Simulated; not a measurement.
# GaP, r2SCAN: a self-consistent calculation at fixed positions

Program: an electronic-structure code (development build), plane waves with its own PAW datasets. The cell is a known structure type with other elements put in, then strained and with its atoms displaced. It was generated, and needn't be a real material.

## Input

Lengths are in Å, energies in eV and positions fractional. Keys for the starting density, mixing and convergence are left out.

```yaml
crystal:
  lattice:
    - [0.016937, 2.649802, 2.674463]
    - [2.746476, -0.002071, 2.693471]
    - [2.712065, 2.634399, 0.03234]
  atoms:
    - { symbol: Ga, position: [0.012058, 0.989839, 0.995091] }
    - { symbol: P, position: [0.223217, 0.271011, 0.265975] }
kpoints:
  mp_grid: { grid: [6, 6, 6], shift: [0.5, 0.0, 0.5] }
magnetization:
  spin_polarized: false
scf:
  occupations: { method: gaussian, width: 0.0777 }
  lower_state_search: "off"
hamiltonian:
  pseudopotentials: { kind: paw }
  xc: r2scan
basis:
  ecutwfc: 500
```

## Result

- Free energy: -4550.3187 eV per cell, -2275.1594 eV per atom (its zero depends on the PAW datasets)
- Energy extrapolated to zero smearing: -4550.3187 eV per cell
- Valence electrons: 18
- k-points at the start of the run: 108
- Spin: not polarised

Electrons near each atom are the smooth valence density's integral over a sphere (radii in Å: Ga 1.40, P 1.39). The spheres may overlap, only waves up to 11 Å⁻¹ are summed, and the values aren't ionic charges.

| Atom | Electrons |
|---|---|
| Ga 1 | 12.49 |
| P 2 | 4.81 |

Long-wave Fourier components of the smooth valence density, as its integral over the cell times exp(-iG·r), in electrons:

| h k l | d, Å | Re | Im |
|---|---|---|---|
| 0 1 0 | 3.111 | 8.99 | -1.40 |
| 1 1 1 | 3.109 | 9.39 | 2.15 |
| 1 0 0 | 3.083 | 9.51 | -2.60 |
| 0 0 1 | 3.059 | 8.98 | -1.64 |
| 0 1 1 | 2.720 | 7.16 | 1.14 |
| 1 1 0 | 2.667 | 7.15 | -0.15 |
| 1 0 1 | 2.643 | 7.13 | -0.46 |
| 1 2 1 | 1.923 | 6.88 | 0.53 |
| 1 -1 0 | 1.902 | 6.77 | -0.90 |
| 1 1 2 | 1.889 | 6.76 | 0.32 |
| 1 0 -1 | 1.887 | 6.73 | -0.68 |
| 2 1 1 | 1.882 | 6.77 | -0.37 |
| 0 1 -1 | 1.873 | 6.67 | 0.21 |
| 0 2 1 | 1.644 | 5.71 | 0.81 |

This state isn't known to be the ground state.
